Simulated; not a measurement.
# Ru4Tb2, PBE: a self-consistent calculation at fixed positions

Program: an electronic-structure code (development build), plane waves with its own PAW datasets. The cell is a known structure type with other elements put in, then strained and with its atoms displaced. It was generated, and needn't be a real material.

## Input

Lengths are in Å, energies in eV and positions fractional. Keys for the starting density, mixing and convergence are left out.

```yaml
crystal:
  lattice:
    - [5.326717, 0.076667, 0.056632]
    - [-2.596963, 4.525807, -5.3e-05]
    - [0.00217, -3.015999, 4.336209]
  atoms:
    - { symbol: Ru, position: [0.518535, 0.992583, 0.991972] }
    - { symbol: Ru, position: [0.994387, 0.509576, 0.990314] }
    - { symbol: Ru, position: [0.518662, 0.531392, 0.041789] }
    - { symbol: Ru, position: [0.514012, 0.018803, 0.499035] }
    - { symbol: Tb, position: [0.135541, 0.262472, 0.377897] }
    - { symbol: Tb, position: [0.87601, 0.763842, 0.633391] }
kpoints:
  mp_grid: { grid: [4, 5, 4], shift: [0.5, 0.5, 0.0] }
magnetization:
  spin_polarized: false
scf:
  occupations: { method: fermi_dirac }
  lower_state_search: "off"
hamiltonian:
  pseudopotentials: { kind: paw }
  xc: pbe
basis:
  ecutwfc: 420
```

## Result

- Free energy: -43393.3025 eV per cell, -7232.2171 eV per atom (its zero depends on the PAW datasets)
- Energy extrapolated to zero smearing: -43392.5326 eV per cell
- Valence electrons: 102
- k-points at the start of the run: 40
- Spin: not polarised

Electrons near each atom are the smooth valence density's integral over a sphere (radii in Å: Ru 1.40, Tb 1.40). The spheres may overlap, only waves up to 11 Å⁻¹ are summed, and the values aren't ionic charges.

| Atom | Electrons |
|---|---|
| Ru 1 | 15.28 |
| Ru 2 | 15.25 |
| Ru 3 | 15.31 |
| Ru 4 | 15.28 |
| Tb 5 | 17.01 |
| Tb 6 | 17.02 |

Long-wave Fourier components of the smooth valence density, as its integral over the cell times exp(-iG·r), in electrons:

| h k l | d, Å | Re | Im |
|---|---|---|---|
| 1 0 0 | 4.421 | -4.65 | 3.75 |
| 0 0 1 | 4.354 | 4.10 | -1.20 |
| 0 1 -1 | 4.291 | -3.70 | 1.19 |
| 1 -1 0 | 4.274 | -3.29 | 2.43 |
| 0 1 0 | 3.761 | 0.26 | 2.12 |
| 1 -1 1 | 3.750 | -0.46 | -2.18 |
| 1 0 -1 | 3.749 | 1.53 | -1.13 |
| 1 0 1 | 2.705 | -20.6 | 5.47 |
| 1 1 -1 | 2.674 | 20.8 | -2.26 |
| 2 -1 0 | 2.662 | 20.6 | -3.46 |
| 0 1 -2 | 2.641 | -20.2 | -2.51 |
| 1 -1 -1 | 2.636 | -20.9 | 2.85 |
| 1 -2 1 | 2.609 | 20.2 | 6.19 |
| 1 1 0 | 2.300 | -27.6 | 1.46 |

This state isn't known to be the ground state.
